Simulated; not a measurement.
# LaO6BaRhRu, PBE: a self-consistent calculation at fixed positions

Program: an electronic-structure code (development build), plane waves with its own PAW datasets. The cell is a crystal's, with a point defect. It was generated, and needn't be a real material.

## Input

Lengths are in Å, energies in eV and positions fractional. Keys for the starting density, mixing and convergence are left out.

```yaml
crystal:
  lattice:
    - [2.830979, 2.916856, 4.193549]
    - [3.033706, -2.991827, 4.121334]
    - [5.929497, -0.198661, -0.011141]
  atoms:
    - { symbol: La, position: [0.505661, 0.485638, 0.985974] }
    - { symbol: O, position: [0.187418, 0.748109, 0.308074] }
    - { symbol: O, position: [0.819678, 0.256065, 0.70729] }
    - { symbol: O, position: [0.780373, 0.277643, 0.232911] }
    - { symbol: O, position: [0.166126, 0.758611, 0.782631] }
    - { symbol: Ba, position: [0.718316, 0.752389, 0.264096] }
    - { symbol: Rh, position: [0.249693, 0.259958, 0.761531] }
    - { symbol: Ru, position: [0.976024, 0.026948, 0.512897] }
    - { symbol: O, position: [0.316367, 0.186383, 0.256108] }
    - { symbol: O, position: [0.724037, 0.829585, 0.701767] }
kpoints:
  mp_grid: { grid: [4, 4, 4], shift: [0.5, 0.0, 0.0] }
magnetization:
  spin_polarized: false
scf:
  occupations: { method: fermi_dirac }
  lower_state_search: "off"
hamiltonian:
  pseudopotentials: { kind: paw }
  xc: pbe
basis:
  ecutwfc: 420
```

## Result

- Free energy: -27883.8775 eV per cell, -2788.3877 eV per atom (its zero depends on the PAW datasets)
- Energy extrapolated to zero smearing: -27883.6702 eV per cell
- Valence electrons: 90
- k-points at the start of the run: 32
- Spin: not polarised

Electrons near each atom are the smooth valence density's integral over a sphere (radii in Å: La 1.40, O 0.95, Ba 1.40, Rh 1.40, Ru 1.40). The spheres may overlap, only waves up to 11 Å⁻¹ are summed, and the values aren't ionic charges.

| Atom | Electrons |
|---|---|
| La 1 | 8.75 |
| O 2 | 5.51 |
| O 3 | 5.69 |
| O 4 | 5.69 |
| O 5 | 5.67 |
| Ba 6 | 7.42 |
| Rh 7 | 15.55 |
| Ru 8 | 15.92 |
| O 9 | 5.69 |
| O 10 | 5.63 |

Long-wave Fourier components of the smooth valence density, as its integral over the cell times exp(-iG·r), in electrons:

| h k l | d, Å | Re | Im |
|---|---|---|---|
| 1 0 0 | 4.873 | 9.16 | -4.77 |
| 0 0 1 | 4.843 | -8.51 | 9.02 |
| 1 1 1 | 4.805 | -9.27 | -5.43 |
| 0 1 0 | 4.752 | 8.31 | -10.5 |
| 0 1 1 | 4.326 | -9.63 | -0.35 |
| 1 1 0 | 4.162 | 8.40 | 1.94 |
| 1 0 1 | 4.043 | -8.99 | 0.44 |
| 1 0 -1 | 3.038 | -19.8 | -7.30 |
| 1 2 1 | 2.962 | -18.2 | 2.65 |
| 1 1 2 | 2.959 | 18.0 | -0.58 |
| 1 -1 0 | 2.949 | 16.7 | 0.94 |
| 2 1 1 | 2.918 | -18.6 | 0.11 |
| 0 1 -1 | 2.882 | -19.1 | -1.66 |
| 1 -1 -1 | 2.602 | 2.28 | -12.6 |

This state isn't known to be the ground state.
